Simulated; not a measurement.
# Cr2O2Br2, r2SCAN +U: a self-consistent calculation at fixed positions

Program: an electronic-structure code (development build), plane waves with its own PAW datasets. The cell is strained, with displaced atoms. It was generated, and needn't be a real material.

## Input

Lengths are in Å, energies in eV and positions fractional. Keys for the starting density, mixing and convergence are left out.

```yaml
crystal:
  lattice:
    - [3.881774, -0.000916, -0.029508]
    - [-0.000766, 3.216286, -0.021566]
    - [-0.06386, -0.055783, 8.557333]
  atoms:
    - { symbol: Cr, position: [0.25885, 0.259218, 0.099862] }
    - { symbol: Cr, position: [0.753478, 0.755744, 0.89921] }
    - { symbol: O, position: [0.256812, 0.751706, 0.962761] }
    - { symbol: O, position: [0.769938, 0.267783, 0.030929] }
    - { symbol: Br, position: [0.239321, 0.757258, 0.324064] }
    - { symbol: Br, position: [0.763031, 0.259026, 0.682391] }
kpoints:
  mp_grid: { grid: [5, 6, 2], shift: [0.0, 0.5, 0.5] }
magnetization:
  spin_polarized: true
scf:
  occupations: { method: fermi_dirac }
hamiltonian:
  pseudopotentials: { kind: paw }
  xc: r2scan
  hubbard:
    projectors: all-electron-ortho-atomic
    sites: [{ species: Cr, l: d, u_eff: 3.52 }]
basis:
  ecutwfc: 500
```

## Result

- Free energy: -13489.7248 eV per cell, -2248.2875 eV per atom (its zero depends on the PAW datasets)
- Energy extrapolated to zero smearing: -13489.7248 eV per cell
- Valence electrons: 54
- k-points at the start of the run: 30
- Spin: collinear
- Total spin moment of the cell: about 6.0 μB

Electrons near each atom are the smooth valence density's integral over a sphere (radii in Å: Cr 1.40, O 0.95, Br 1.40). The spheres may overlap, only waves up to 11 Å⁻¹ are summed, and the values aren't ionic charges. The spin moments are the program's own, from other spheres that don't overlap.

| Atom | Electrons | Spin moment, μB |
|---|---|---|
| Cr 1 | 13.62 | 2.54 |
| Cr 2 | 13.77 | 2.49 |
| O 3 | 5.82 | -0.05 |
| O 4 | 5.83 | -0.04 |
| Br 5 | 6.17 | -0.05 |
| Br 6 | 6.21 | -0.04 |

Long-wave Fourier components of the smooth valence density, as its integral over the cell times exp(-iG·r), in electrons:

| h k l | d, Å | Re | Im |
|---|---|---|---|
| 0 0 1 | 8.556 | 27.0 | 0.40 |
| 0 0 2 | 4.278 | 10.4 | 0.67 |
| 1 0 0 | 3.881 | 0.68 | -0.02 |
| 1 0 -1 | 3.555 | 16.5 | -0.22 |
| 1 0 1 | 3.515 | -16.5 | 0.46 |
| 0 1 0 | 3.216 | -0.73 | 0.04 |
| 0 1 -1 | 3.024 | 6.92 | -0.49 |
| 0 1 1 | 2.997 | -8.15 | 0.22 |
| 1 0 -2 | 2.896 | 9.51 | -0.49 |
| 1 0 2 | 2.853 | -9.56 | 0.20 |
| 0 0 3 | 2.852 | 6.43 | 0.06 |
| 0 1 -2 | 2.587 | 22.0 | -1.18 |
| 0 1 2 | 2.554 | -22.6 | 1.01 |
| 1 -1 0 | 2.477 | 4.69 | 0.16 |

This state isn't known to be the ground state.
